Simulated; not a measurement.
# Ca2, a composed functional: a self-consistent calculation at fixed positions

Program: an electronic-structure code (development build), plane waves with its own PAW datasets. The system is an isolated atom, molecule or cluster in a periodic box.

## Input

Lengths are in Å, energies in eV and positions fractional. Keys for the starting density, mixing and convergence are left out.

```yaml
crystal:
  lattice:
    - [12.291822, 0.0, 0.0]
    - [0.0, 9.74902, 0.0]
    - [0.0, 0.0, 11.140272]
  atoms:
    - { symbol: Ca, position: [0.363721, 0.90658, 0.312873] }
    - { symbol: Ca, position: [0.606392, 0.887761, 0.387986] }
kpoints:
  mp_grid: { grid: [1, 1, 1], shift: [0.0, 0.0, 0.0] }
magnetization:
  spin_polarized: false
scf:
  occupations: { method: fermi_dirac }
  lower_state_search: "off"
hamiltonian:
  pseudopotentials: { kind: paw }
  xc:
    exchange: { pbe: { weight: 1.0, kappa: 0.716, mu: 0.1179 } }
    correlation: lda
basis:
  ecutwfc: 420
```

## Result

- Free energy: -3615.7764 eV per cell, -1807.8882 eV per atom (its zero depends on the PAW datasets)
- Energy extrapolated to zero smearing: -3615.6393 eV per cell
- Valence electrons: 20
- k-points at the start of the run: 1
- Spin: not polarised

Electrons near each atom are the smooth valence density's integral over a sphere (radii in Å: Ca 1.40). The spheres may overlap, only waves up to 11 Å⁻¹ are summed, and the values aren't ionic charges.

| Atom | Electrons |
|---|---|
| Ca 1 | 8.34 |
| Ca 2 | 8.34 |

Long-wave Fourier components of the smooth valence density, as its integral over the cell times exp(-iG·r), in electrons:

| h k l | d, Å | Re | Im |
|---|---|---|---|
| 1 0 0 | 12.292 | -13.6 | -1.28 |
| 0 0 1 | 11.140 | -10.7 | -14.7 |
| 0 1 0 | 9.749 | 14.6 | 11.0 |
| 1 0 1 | 8.255 | 4.93 | 8.28 |
| 1 0 -1 | 8.255 | 10.2 | -11.5 |
| 1 1 0 | 7.638 | -9.86 | -9.00 |
| 1 -1 0 | 7.638 | -10.1 | 6.25 |
| 0 1 1 | 7.337 | 0.26 | -17.0 |
| 0 1 -1 | 7.337 | -15.9 | 4.79 |
| 1 1 1 | 6.300 | -1.07 | 9.76 |
| 1 1 -1 | 6.300 | 14.5 | -2.94 |
| 1 -1 1 | 6.300 | 7.58 | 3.09 |
| 1 -1 -1 | 6.300 | 1.09 | -13.8 |
| 2 0 0 | 6.146 | 0.85 | 0.16 |

This state isn't known to be the ground state.
